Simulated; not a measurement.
# V4Zr2, r2SCAN +U with spin-orbit coupling: a self-consistent calculation at fixed positions

Program: an electronic-structure code (development build), plane waves with its own PAW datasets. The cell is strained, with displaced atoms. It was generated, and needn't be a real material.

## Input

Lengths are in Å, energies in eV and positions fractional. Keys for the starting density, mixing and convergence are left out.

```yaml
crystal:
  lattice:
    - [0.043113, 3.914245, 3.908383]
    - [3.730905, 0.194203, 3.757293]
    - [3.82724, 3.859491, 0.097867]
  atoms:
    - { symbol: V, position: [0.622547, 0.662697, 0.585863] }
    - { symbol: V, position: [0.152182, 0.600975, 0.60696] }
    - { symbol: V, position: [0.628067, 0.550837, 0.151758] }
    - { symbol: V, position: [0.656102, 0.072735, 0.640497] }
    - { symbol: Zr, position: [0.940931, 0.047385, 0.048621] }
    - { symbol: Zr, position: [0.206663, 0.225476, 0.285134] }
kpoints:
  mp_grid: { grid: [4, 4, 4], shift: [0.5, 0.0, 0.5] }
magnetization:
  noncollinear: true
  spin_orbit: true
scf:
  occupations: { method: fermi_dirac }
hamiltonian:
  pseudopotentials: { kind: paw_fr }
  xc: r2scan
  hubbard:
    projectors: all-electron-ortho-atomic
    sites: [{ species: V, l: d, u_eff: 7.11 }]
    double_counting: amf
basis:
  ecutwfc: 500
```

## Result

- Free energy: -20050.5587 eV per cell, -3341.7598 eV per atom (its zero depends on the PAW datasets)
- Energy extrapolated to zero smearing: -20050.4716 eV per cell
- Valence electrons: 76
- k-points at the start of the run: 32
- Spin: spinor wavefunctions, with every site's spin moment under 0.01 μB

Electrons near each atom are the smooth valence density's integral over a sphere (radii in Å: V 1.40, Zr 1.40). The spheres may overlap, only waves up to 11 Å⁻¹ are summed, and the values aren't ionic charges.

| Atom | Electrons |
|---|---|
| V 1 | 12.30 |
| V 2 | 12.30 |
| V 3 | 12.44 |
| V 4 | 12.42 |
| Zr 5 | 10.18 |
| Zr 6 | 10.04 |

Eigenvalues of the Hubbard occupation matrices (spin and orbital together):

- V 1 3d: 0.05 0.05 0.08 0.08 0.10 0.10 0.85 0.85 0.87 0.87
- V 2 3d: 0.06 0.06 0.07 0.07 0.10 0.10 0.84 0.84 0.87 0.87
- V 3 3d: 0.07 0.07 0.10 0.10 0.11 0.11 0.82 0.82 0.88 0.88
- V 4 3d: 0.07 0.07 0.08 0.08 0.10 0.10 0.85 0.85 0.88 0.88

Long-wave Fourier components of the smooth valence density, as its integral over the cell times exp(-iG·r), in electrons:

| h k l | d, Å | Re | Im |
|---|---|---|---|
| 1 1 1 | 4.488 | -5.15 | -11.0 |
| 1 0 0 | 4.420 | -4.39 | 9.91 |
| 0 0 1 | 4.337 | -11.5 | 0.64 |
| 0 1 0 | 4.191 | -5.03 | 3.01 |
| 1 0 1 | 3.782 | 2.10 | 0.65 |
| 1 1 0 | 3.777 | 1.66 | -1.40 |
| 0 1 1 | 3.755 | -3.78 | -4.09 |
| 2 1 1 | 2.765 | 9.65 | 4.21 |
| 1 1 2 | 2.716 | 9.86 | -4.54 |
| 1 0 -1 | 2.685 | 8.70 | 4.12 |
| 1 2 1 | 2.642 | 7.41 | 5.16 |
| 1 -1 0 | 2.616 | 8.95 | 8.16 |
| 0 1 -1 | 2.588 | 10.7 | -8.84 |
| 2 1 2 | 2.343 | 17.9 | -11.1 |

A later search on this cell and these settings reached a state 816 meV per atom lower, so the state above isn't the ground state.
